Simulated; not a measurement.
# Pd3Cm, a composed functional: a self-consistent calculation at fixed positions

Program: an electronic-structure code (development build), plane waves with its own PAW datasets. The cell is strained, with displaced atoms. It was generated, and needn't be a real material.

## Input

Lengths are in Å, energies in eV and positions fractional. Keys for the starting density, mixing and convergence are left out.

```yaml
crystal:
  lattice:
    - [4.068288, 0.035257, 0.047344]
    - [0.035257, 4.08171, 0.003899]
    - [0.047344, 0.003899, 4.115665]
  atoms:
    - { symbol: Pd, position: [0.016807, 0.536469, 0.550327] }
    - { symbol: Pd, position: [0.537843, 0.987487, 0.480036] }
    - { symbol: Pd, position: [0.486141, 0.495744, 0.010153] }
    - { symbol: Cm, position: [0.998556, 0.018909, 0.988376] }
kpoints:
  mp_grid: { grid: [5, 5, 5], shift: [0.5, 0.0, 0.0] }
magnetization:
  spin_polarized: false
scf:
  occupations: { method: fermi_dirac, width: 0.0742 }
  lower_state_search: "off"
hamiltonian:
  pseudopotentials: { kind: paw }
  xc: { exchange: { rpw86: 0.54, slater: 0.46 }, correlation: vwn5 }
basis:
  ecutwfc: 420
```

## Result

- Free energy: -37022.8948 eV per cell, -9255.7237 eV per atom (its zero depends on the PAW datasets)
- Energy extrapolated to zero smearing: -37022.6482 eV per cell
- Valence electrons: 72
- k-points at the start of the run: 63
- Spin: not polarised

Electrons near each atom are the smooth valence density's integral over a sphere (radii in Å: Pd 1.40, Cm 1.40). The spheres may overlap, only waves up to 11 Å⁻¹ are summed, and the values aren't ionic charges.

| Atom | Electrons |
|---|---|
| Pd 1 | 17.45 |
| Pd 2 | 17.42 |
| Pd 3 | 17.42 |
| Cm 4 | 15.74 |

Long-wave Fourier components of the smooth valence density, as its integral over the cell times exp(-iG·r), in electrons:

| h k l | d, Å | Re | Im |
|---|---|---|---|
| 0 0 1 | 4.115 | -0.91 | 2.65 |
| 0 1 0 | 4.081 | -1.43 | 2.46 |
| 1 0 0 | 4.067 | -1.32 | 0.73 |
| 1 0 1 | 2.927 | -1.15 | 3.92 |
| 1 1 0 | 2.906 | -1.41 | 5.85 |
| 0 1 1 | 2.900 | -3.49 | -8.22 |
| 0 1 -1 | 2.895 | -2.23 | -1.27 |
| 1 0 -1 | 2.860 | -2.45 | -8.64 |
| 1 -1 0 | 2.856 | -1.53 | 3.95 |
| 1 1 1 | 2.394 | 33.5 | -5.81 |
| 1 -1 1 | 2.363 | 34.4 | -2.14 |
| 1 1 -1 | 2.354 | 34.1 | -2.42 |
| 1 -1 -1 | 2.330 | 32.4 | 1.50 |
| 0 0 2 | 2.057 | 27.0 | -2.81 |

This state isn't known to be the ground state.
